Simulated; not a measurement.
# Ni2F2, PBE: a self-consistent calculation at fixed positions

Program: an electronic-structure code (development build), plane waves with its own PAW datasets. The cell is a known structure type with other elements put in, at an estimated volume. It was generated, and needn't be a real material.

## Input

Lengths are in Å, energies in eV and positions fractional. Keys for the starting density, mixing and convergence are left out.

```yaml
crystal:
  lattice:
    - [2.38405746, 1.74548572, 0.0]
    - [2.38405746, -1.74548572, 0.0]
    - [0.84478523, 0.0, -5.15393665]
  atoms:
    - { symbol: Ni, position: [0.5, 0.0, 0.0], spin: 2, spin_axis: [1.0, 0.0, 0.0] }
    - { symbol: Ni, position: [0.0, 0.5, 0.5], spin: 2, spin_axis: [1.0, 0.0, 0.0] }
    - { symbol: F, position: [0.4281, 0.5719, 0.75] }
    - { symbol: F, position: [0.5719, 0.4281, 0.25] }
kpoints:
  mp_grid: { grid: [6, 6, 4], shift: [0.0, 0.0, 0.5] }
magnetization:
  noncollinear: true
  spin_orbit: false
  spin_spiral: { q: [0.0, 0.0, 0.0] }
scf:
  occupations: { method: fermi_dirac }
hamiltonian:
  pseudopotentials: { kind: paw }
  xc: pbe
basis:
  ecutwfc: 420
```

## Result

- Free energy: -13292.9038 eV per cell, -3323.2260 eV per atom (its zero depends on the PAW datasets)
- Energy extrapolated to zero smearing: -13292.8816 eV per cell
- Valence electrons: 50
- k-points at the start of the run: 42
- Spin: spinor wavefunctions

Electrons near each atom are the smooth valence density's integral over a sphere (radii in Å: Ni 1.38, F 0.96). The spheres may overlap, only waves up to 11 Å⁻¹ are summed, and the values aren't ionic charges. The spin moments are the program's own, under a smooth weight round each atom that overlaps its neighbours', so an atom can show some of a neighbour's spin and they needn't add up to the total. Each is in the spiral's frame at its atom.

| Atom | Electrons | Spin moment (x, y, z), μB |
|---|---|---|
| Ni 1 | 17.69 | 0.98, 0.00, 0.00 |
| Ni 2 | 17.69 | 0.98, 0.00, 0.00 |
| F 3 | 6.76 | 0.24, 0.00, 0.00 |
| F 4 | 6.76 | 0.24, 0.00, 0.00 |

Long-wave Fourier components of the smooth valence density, as its integral over the cell times exp(-iG·r), in electrons:

| h k l | d, Å | Re | Im |
|---|---|---|---|
| 0 1 0 | 2.804 | -9.16 | 0.00 |
| 1 0 0 | 2.804 | -9.16 | 0.00 |
| 0 0 2 | 2.577 | 15.4 | 0.00 |
| 0 1 1 | 2.569 | 20.8 | 0.00 |
| 1 0 1 | 2.569 | -20.8 | 0.00 |
| 0 1 -1 | 2.369 | 27.9 | 0.00 |
| 1 0 -1 | 2.369 | -27.9 | 0.00 |
| 1 1 0 | 2.353 | -14.6 | 0.00 |
| 0 1 2 | 1.996 | 7.14 | 0.00 |
| 1 0 2 | 1.996 | 7.14 | 0.00 |
| 1 1 2 | 1.897 | -27.9 | 0.00 |
| 0 1 -2 | 1.812 | 6.51 | 0.00 |
| 1 0 -2 | 1.812 | 6.51 | 0.00 |
| 1 -1 0 | 1.746 | -14.5 | 0.00 |

This state isn't known to be the ground state.
